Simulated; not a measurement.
# PClBa2, PBE: a self-consistent calculation at fixed positions

Program: an electronic-structure code (development build), plane waves with its own PAW datasets. The cell is strained, with displaced atoms. It was generated, and needn't be a real material.

## Input

Lengths are in Å, energies in eV and positions fractional. Keys for the starting density, mixing and convergence are left out.

```yaml
crystal:
  lattice:
    - [2.366989, 4.055037, 0.042692]
    - [-2.288614, 4.009787, -0.003142]
    - [-2.239817, 1.358835, 7.617404]
  atoms:
    - { symbol: P, position: [0.561469, 0.993192, 0.475871] }
    - { symbol: Cl, position: [0.9087, 0.096266, 0.010788] }
    - { symbol: Ba, position: [0.112489, 0.572107, 0.684007] }
    - { symbol: Ba, position: [0.716178, 0.527158, 0.238306] }
kpoints:
  mp_grid: { grid: [5, 5, 3], shift: [0.5, 0.0, 0.0] }
magnetization:
  spin_polarized: false
scf:
  occupations: { method: fermi_dirac }
  lower_state_search: "off"
hamiltonian:
  pseudopotentials: { kind: paw }
  xc: pbe
basis:
  ecutwfc: 420
```

## Result

- Free energy: -13739.9508 eV per cell, -3434.9877 eV per atom (its zero depends on the PAW datasets)
- Energy extrapolated to zero smearing: -13739.9507 eV per cell
- Valence electrons: 32
- k-points at the start of the run: 38
- Spin: not polarised

Electrons near each atom are the smooth valence density's integral over a sphere (radii in Å: P 1.39, Cl 1.28, Ba 1.40). The spheres may overlap, only waves up to 11 Å⁻¹ are summed, and the values aren't ionic charges.

| Atom | Electrons |
|---|---|
| P 1 | 4.57 |
| Cl 2 | 6.23 |
| Ba 3 | 7.48 |
| Ba 4 | 7.39 |

Long-wave Fourier components of the smooth valence density, as its integral over the cell times exp(-iG·r), in electrons:

| h k l | d, Å | Re | Im |
|---|---|---|---|
| 0 0 1 | 7.632 | -0.94 | -1.81 |
| 1 0 0 | 4.018 | 4.03 | 5.59 |
| 1 1 0 | 3.964 | 0.08 | 0.52 |
| 0 1 1 | 3.930 | 1.09 | -3.67 |
| 0 0 2 | 3.816 | -0.89 | -4.17 |
| 1 1 1 | 3.814 | -0.77 | -5.23 |
| 1 0 -1 | 3.805 | -3.09 | -1.48 |
| 0 1 0 | 3.788 | -2.56 | 0.41 |
| 1 0 1 | 3.349 | 11.1 | 6.44 |
| 1 1 -1 | 3.281 | 14.1 | -1.11 |
| 0 1 2 | 3.259 | 12.7 | -0.55 |
| 1 1 2 | 3.040 | 4.37 | 1.74 |
| 0 1 -1 | 3.030 | 3.01 | -2.79 |
| 1 0 -2 | 3.008 | 1.36 | 3.52 |

This state isn't known to be the ground state.
